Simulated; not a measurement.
# Lu2N2O6, r2SCAN: a self-consistent calculation at fixed positions

Program: an electronic-structure code (development build), plane waves with its own PAW datasets. The cell is a slab in vacuum. It was generated, and needn't be a real material.

## Input

Lengths are in Å, energies in eV and positions fractional. Keys for the starting density, mixing and convergence are left out.

```yaml
crystal:
  lattice:
    - [3.998506, 0.0, 0.0]
    - [0.770265, 3.941899, 0.0]
    - [0.0, 0.0, 18.633883]
  atoms:
    - { symbol: Lu, position: [0.539877, 0.565992, 0.064038] }
    - { symbol: Lu, position: [0.756406, 0.676401, 0.268741] }
    - { symbol: "N", position: [0.209615, 0.163227, 0.180751] }
    - { symbol: "N", position: [0.432378, 0.339687, 0.387518] }
    - { symbol: O, position: [0.964064, 0.960141, 0.028163] }
    - { symbol: O, position: [0.135228, 0.061769, 0.227645] }
    - { symbol: O, position: [0.473039, 0.036514, 0.152457] }
    - { symbol: O, position: [0.634767, 0.181923, 0.359417] }
    - { symbol: O, position: [0.087879, 0.43711, 0.151296] }
    - { symbol: O, position: [0.247624, 0.619416, 0.358136] }
kpoints:
  mp_grid: { grid: [5, 5, 1], shift: [0.0, 0.5, 0.0] }
magnetization:
  spin_polarized: false
scf:
  occupations: { method: methfessel_paxton, width: 0.219 }
  lower_state_search: "off"
hamiltonian:
  pseudopotentials: { kind: paw }
  xc: r2scan
basis:
  ecutwfc: 500
```

## Result

- Free energy: -33656.8279 eV per cell, -3365.6828 eV per atom (its zero depends on the PAW datasets)
- Energy extrapolated to zero smearing: -33656.8334 eV per cell
- Valence electrons: 96
- k-points at the start of the run: 13
- Spin: not polarised

Electrons near each atom are the smooth valence density's integral over a sphere (radii in Å: Lu 1.40, N 1.02, O 0.95). The spheres may overlap, only waves up to 11 Å⁻¹ are summed, and the values aren't ionic charges.

| Atom | Electrons |
|---|---|
| Lu 1 | 22.46 |
| Lu 2 | 22.63 |
| N 3 | 8.17 |
| N 4 | 6.60 |
| O 5 | 5.48 |
| O 6 | 6.67 |
| O 7 | 6.21 |
| O 8 | 6.44 |
| O 9 | 6.10 |
| O 10 | 5.85 |

Long-wave Fourier components of the smooth valence density, as its integral over the cell times exp(-iG·r), in electrons:

| h k l | d, Å | Re | Im |
|---|---|---|---|
| 0 0 1 | 18.634 | 24.1 | -67.6 |
| 0 0 2 | 9.317 | -15.0 | -13.7 |
| 0 0 3 | 6.211 | 15.4 | -8.62 |
| 0 0 4 | 4.659 | 3.85 | -23.0 |
| 0 1 0 | 3.942 | -18.0 | 14.3 |
| 1 0 0 | 3.924 | -15.8 | 11.7 |
| 0 1 1 | 3.857 | 4.41 | 16.9 |
| 0 1 -1 | 3.857 | -16.6 | -4.45 |
| 1 0 1 | 3.840 | 2.45 | 8.28 |
| 1 0 -1 | 3.840 | -16.6 | -5.42 |
| 0 0 5 | 3.727 | -2.95 | -18.4 |
| 0 1 2 | 3.630 | -4.07 | -3.05 |
| 0 1 -2 | 3.630 | -4.94 | -8.28 |
| 1 0 2 | 3.617 | -16.3 | -2.73 |

This state isn't known to be the ground state.
